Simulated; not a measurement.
# Sc2Si4, HSE06: a self-consistent calculation at fixed positions

Program: an electronic-structure code (development build), plane waves with its own PAW datasets. The cell is a known structure type with other elements put in, then strained and with its atoms displaced. It was generated, and needn't be a real material.

## Input

Lengths are in Å, energies in eV and positions fractional. Keys for the starting density, mixing and convergence are left out.

```yaml
crystal:
  lattice:
    - [3.738124, -0.014558, -0.052737]
    - [1.895964, -6.932615, 0.019263]
    - [0.05177, 0.024241, -3.69779]
  atoms:
    - { symbol: Sc, position: [0.114288, 0.792341, 0.751868] }
    - { symbol: Sc, position: [0.895446, 0.204372, 0.252291] }
    - { symbol: Si, position: [0.433855, 0.130606, 0.751796] }
    - { symbol: Si, position: [0.572754, 0.857145, 0.239753] }
    - { symbol: Si, position: [0.734371, 0.506661, 0.727742] }
    - { symbol: Si, position: [0.261683, 0.505258, 0.252418] }
kpoints:
  mp_grid: { grid: [3, 2, 3], shift: [0, 0, 0] }
magnetization:
  spin_polarized: false
scf:
  occupations: { method: fermi_dirac, width: 0.0105 }
hamiltonian:
  pseudopotentials: { kind: paw }
  xc: hse06
basis:
  ecutwfc: 420
```

## Result

The hybrid ran on the mesh above. Its free energy and density were then corrected to a 5×3×5 mesh, by adding the change that a PBE run showed between the two meshes.

- Free energy: -6819.7226 eV per cell, -1136.6204 eV per atom (its zero depends on the PAW datasets)
- Valence electrons: 38
- k-points at the start of the run: 10
- Spin: not polarised

Electrons near each atom are the smooth valence density's integral over a sphere (radii in Å: Sc 1.40, Si 1.40). The spheres may overlap, only waves up to 11 Å⁻¹ are summed, and the values aren't ionic charges.

| Atom | Electrons |
|---|---|
| Sc 1 | 9.88 |
| Sc 2 | 9.79 |
| Si 3 | 3.41 |
| Si 4 | 3.42 |
| Si 5 | 3.43 |
| Si 6 | 3.43 |

Long-wave Fourier components of the smooth valence density, as its integral over the cell times exp(-iG·r), in electrons:

| h k l | d, Å | Re | Im |
|---|---|---|---|
| 0 1 0 | 6.925 | 3.13 | 0.45 |
| 0 0 1 | 3.696 | -0.16 | 0.02 |
| 1 1 0 | 3.615 | 9.31 | -0.29 |
| 1 0 0 | 3.601 | 8.00 | -0.32 |
| 0 2 0 | 3.462 | -9.57 | -0.50 |
| 0 1 -1 | 3.279 | 11.3 | 0.27 |
| 0 1 1 | 3.243 | -10.7 | 0.18 |
| 1 2 0 | 2.916 | -4.76 | 0.04 |
| 1 -1 0 | 2.893 | -5.27 | 0.23 |
| 1 0 1 | 2.620 | 6.24 | -0.40 |
| 1 1 1 | 2.616 | -5.62 | 0.26 |
| 1 1 -1 | 2.554 | 5.37 | 0.04 |
| 0 2 -1 | 2.544 | 4.36 | 0.15 |
| 1 0 -1 | 2.541 | -6.19 | 0.07 |

This state isn't known to be the ground state.
